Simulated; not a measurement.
# F6CoSn, PBE +U: a self-consistent calculation at fixed positions

Program: an electronic-structure code (development build), plane waves with its own PAW datasets. The cell is a slab in vacuum. It was generated, and needn't be a real material.

## Input

Lengths are in Å, energies in eV and positions fractional. Keys for the starting density, mixing and convergence are left out.

```yaml
crystal:
  lattice:
    - [5.378097, 0.0, 0.0]
    - [-2.698482, 4.898299, 0.0]
    - [0.0, 0.0, 16.267133]
  atoms:
    - { symbol: F, position: [0.836833, 0.212874, 0.029898] }
    - { symbol: F, position: [0.679365, 0.048746, 0.195692] }
    - { symbol: F, position: [0.198751, 0.111964, 0.145185] }
    - { symbol: F, position: [0.290692, 0.714524, 0.062186] }
    - { symbol: F, position: [0.824119, 0.550101, 0.188544] }
    - { symbol: F, position: [0.28594, 0.45771, 0.232812] }
    - { symbol: Co, position: [0.570394, 0.460984, 0.057077] }
    - { symbol: Sn, position: [0.252197, 0.842413, 0.179007] }
kpoints:
  mp_grid: { grid: [4, 4, 1], shift: [0.0, 0.0, 0.0] }
magnetization:
  spin_polarized: true
scf:
  occupations: { method: fermi_dirac }
hamiltonian:
  pseudopotentials: { kind: paw }
  xc: pbe
  hubbard:
    projectors: all-electron-ortho-atomic
    sites: [{ species: Co, l: d, u_eff: 6.63 }]
basis:
  ecutwfc: 420
```

## Result

- Free energy: -15992.8751 eV per cell, -1999.1094 eV per atom (its zero depends on the PAW datasets)
- Energy extrapolated to zero smearing: -15992.8721 eV per cell
- Valence electrons: 73
- k-points at the start of the run: 10
- Spin: collinear
- Total spin moment of the cell: about 3.0 μB

Electrons near each atom are the smooth valence density's integral over a sphere (radii in Å: F 0.96, Co 1.39, Sn 1.40). The spheres may overlap, only waves up to 11 Å⁻¹ are summed, and the values aren't ionic charges. The spin moments are the program's own, from other spheres that don't overlap.

| Atom | Electrons | Spin moment, μB |
|---|---|---|
| F 1 | 6.54 | -0.04 |
| F 2 | 6.62 | 0.00 |
| F 3 | 6.80 | 0.01 |
| F 4 | 6.65 | 0.00 |
| F 5 | 6.61 | 0.01 |
| F 6 | 6.55 | 0.00 |
| Co 7 | 15.18 | 2.84 |
| Sn 8 | 12.69 | 0.00 |

Eigenvalues of the Hubbard occupation matrices (spin up; spin down):

- Co 7 3d: 1.00 1.00 1.00 1.00 1.00; 0.01 0.02 0.05 1.00 1.00

Long-wave Fourier components of the smooth valence density, as the integral over the cell of the density times exp(-iG·r), in electrons:

| h k l | d, Å | Re | Im |
|---|---|---|---|
| 0 0 1 | 16.267 | 44.7 | -47.5 |
| 0 0 2 | 8.134 | -3.31 | -44.6 |
| 0 0 3 | 5.422 | -15.4 | -10.3 |
| 0 1 0 | 4.898 | -9.48 | -0.61 |
| 1 -1 0 | 4.718 | -5.19 | -6.09 |
| 1 0 0 | 4.711 | -10.6 | -5.64 |
| 0 1 1 | 4.690 | -5.28 | -0.22 |
| 0 1 -1 | 4.690 | -11.1 | -4.88 |
| 1 -1 1 | 4.532 | -6.08 | -1.07 |
| 1 -1 -1 | 4.532 | 2.71 | -10.4 |
| 1 0 1 | 4.525 | -17.5 | 5.15 |
| 1 0 -1 | 4.525 | -0.34 | -3.75 |
| 0 1 2 | 4.196 | -6.40 | -4.32 |
| 0 1 -2 | 4.196 | -10.8 | -8.59 |

This state isn't known to be the ground state.
